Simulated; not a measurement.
# H8N4Na4, PBE: a self-consistent calculation at fixed positions

Program: an electronic-structure code (development build), plane waves with its own PAW datasets. The cell is disordered. It was generated, and needn't be a real material.

## Input

Lengths are in Å, energies in eV and positions fractional. Keys for the starting density, mixing and convergence are left out.

```yaml
crystal:
  lattice:
    - [5.396294, 0.873109, 1.128442]
    - [0.148493, 5.955471, -0.518824]
    - [-0.234723, 0.434131, 6.544812]
  atoms:
    - { symbol: H, position: [0.085179, 0.394936, 0.128161] }
    - { symbol: H, position: [0.621343, 0.958674, 0.764205] }
    - { symbol: H, position: [0.93116, 0.226495, 0.191998] }
    - { symbol: H, position: [0.016972, 0.014786, 0.741651] }
    - { symbol: H, position: [0.668507, 0.155101, 0.645693] }
    - { symbol: H, position: [0.392939, 0.188475, 0.763306] }
    - { symbol: H, position: [0.473651, 0.245742, 0.474504] }
    - { symbol: H, position: [0.780372, 0.017989, 0.90721] }
    - { symbol: "N", position: [0.967183, 0.331495, 0.429871] }
    - { symbol: "N", position: [0.78206, 0.072824, 0.383074] }
    - { symbol: "N", position: [0.712806, 0.863607, 0.127453] }
    - { symbol: "N", position: [0.094367, 0.618261, 0.309604] }
    - { symbol: Na, position: [0.25098, 0.918988, 0.025173] }
    - { symbol: Na, position: [0.529505, 0.370665, 0.108862] }
    - { symbol: Na, position: [0.924624, 0.615464, 0.765315] }
    - { symbol: Na, position: [0.411047, 0.83045, 0.498366] }
kpoints:
  mp_grid: { grid: [4, 3, 3], shift: [0.0, 0.0, 0.5] }
magnetization:
  spin_polarized: false
scf:
  occupations: { method: fermi_dirac }
  lower_state_search: "off"
hamiltonian:
  pseudopotentials: { kind: paw }
  xc: pbe
basis:
  ecutwfc: 420
```

## Result

- Free energy: -7587.9153 eV per cell, -474.2447 eV per atom (its zero depends on the PAW datasets)
- Energy extrapolated to zero smearing: -7587.7799 eV per cell
- Valence electrons: 64
- k-points at the start of the run: 19
- Spin: not polarised

Electrons near each atom are the smooth valence density's integral over a sphere (radii in Å: H 0.66, N 1.02, Na 1.40). The spheres may overlap, only waves up to 11 Å⁻¹ are summed, and the values aren't ionic charges.

| Atom | Electrons |
|---|---|
| H 1 | 0.49 |
| H 2 | 0.54 |
| H 3 | 0.50 |
| H 4 | 0.54 |
| H 5 | 0.44 |
| H 6 | 0.51 |
| H 7 | 0.47 |
| H 8 | 0.48 |
| N 9 | 4.24 |
| N 10 | 4.26 |
| N 11 | 4.28 |
| N 12 | 4.26 |
| Na 13 | 8.21 |
| Na 14 | 8.18 |
| Na 15 | 8.18 |
| Na 16 | 8.19 |

Long-wave Fourier components of the smooth valence density, as its integral over the cell times exp(-iG·r), in electrons:

| h k l | d, Å | Re | Im |
|---|---|---|---|
| 0 0 1 | 6.451 | 1.29 | -8.83 |
| 0 1 0 | 5.893 | 3.93 | 7.29 |
| 1 0 0 | 5.414 | 0.52 | 1.31 |
| 1 0 1 | 4.581 | -4.16 | 3.18 |
| 0 1 -1 | 4.468 | 6.02 | 0.54 |
| 1 1 0 | 4.372 | -1.35 | -0.32 |
| 0 1 1 | 4.243 | -4.92 | -1.38 |
| 1 1 1 | 3.818 | 6.90 | -4.29 |
| 1 0 -1 | 3.817 | -2.19 | -6.90 |
| 1 -1 0 | 3.689 | -13.7 | -5.15 |
| 1 1 -1 | 3.448 | 0.62 | 13.3 |
| 1 -1 1 | 3.444 | 18.7 | -15.7 |
| 0 0 2 | 3.225 | 6.08 | -3.24 |
| 1 0 2 | 3.026 | -13.9 | 1.52 |

This state isn't known to be the ground state.
